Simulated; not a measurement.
# O4BrGdTl2, PBE: a self-consistent calculation at fixed positions

Program: an electronic-structure code (development build), plane waves with its own PAW datasets. The cell is a known structure type with other elements put in, then strained and with its atoms displaced. It was generated, and needn't be a real material.

## Input

Lengths are in Å, energies in eV and positions fractional. Keys for the starting density, mixing and convergence are left out.

```yaml
crystal:
  lattice:
    - [3.829775, 0.018413, -0.009914]
    - [0.018413, 3.77794, -0.050632]
    - [-0.023342, -0.119203, 9.39465]
  atoms:
    - { symbol: O, position: [0.498636, 0.038948, 0.868918] }
    - { symbol: O, position: [0.981802, 0.52206, 0.823428] }
    - { symbol: O, position: [0.469782, 0.988166, 0.142189] }
    - { symbol: O, position: [0.94861, 0.521161, 0.169255] }
    - { symbol: Br, position: [0.953517, 0.008756, 0.49807] }
    - { symbol: Gd, position: [0.957466, 0.980678, 0.008178] }
    - { symbol: Tl, position: [0.525941, 0.537763, 0.713469] }
    - { symbol: Tl, position: [0.526904, 0.543295, 0.302835] }
kpoints:
  mp_grid: { grid: [5, 5, 2], shift: [0.5, 0.5, 0.0] }
magnetization:
  spin_polarized: false
scf:
  occupations: { method: fermi_dirac }
  lower_state_search: "off"
hamiltonian:
  pseudopotentials: { kind: paw }
  xc: pbe
basis:
  ecutwfc: 420
```

## Result

- Free energy: -37265.6110 eV per cell, -4658.2014 eV per atom (its zero depends on the PAW datasets)
- Energy extrapolated to zero smearing: -37265.2759 eV per cell
- Valence electrons: 75
- k-points at the start of the run: 26
- Spin: not polarised

Electrons near each atom are the smooth valence density's integral over a sphere (radii in Å: O 0.95, Br 1.40, Gd 1.40, Tl 1.40). The spheres may overlap, only waves up to 11 Å⁻¹ are summed, and the values aren't ionic charges.

| Atom | Electrons |
|---|---|
| O 1 | 5.57 |
| O 2 | 5.59 |
| O 3 | 5.57 |
| O 4 | 5.60 |
| Br 5 | 6.01 |
| Gd 6 | 15.89 |
| Tl 7 | 11.29 |
| Tl 8 | 11.27 |

Long-wave Fourier components of the smooth valence density, as its integral over the cell times exp(-iG·r), in electrons:

| h k l | d, Å | Re | Im |
|---|---|---|---|
| 0 0 1 | 9.392 | 16.8 | -0.75 |
| 0 0 2 | 4.696 | -5.30 | 0.19 |
| 1 0 0 | 3.830 | -1.06 | 8.42 |
| 0 1 0 | 3.777 | -0.02 | 6.03 |
| 1 0 -1 | 3.552 | 10.1 | 2.13 |
| 1 0 1 | 3.540 | 10.7 | 1.33 |
| 0 1 -1 | 3.536 | 12.9 | 1.85 |
| 0 1 1 | 3.473 | 15.5 | -0.77 |
| 0 0 3 | 3.131 | 1.35 | -3.28 |
| 0 1 -2 | 2.981 | 26.8 | -0.55 |
| 1 0 -2 | 2.975 | 20.2 | 3.21 |
| 1 0 2 | 2.961 | 20.2 | -1.52 |
| 0 1 2 | 2.906 | 28.3 | -4.20 |
| 1 1 0 | 2.702 | 5.92 | -1.60 |

This state isn't known to be the ground state.
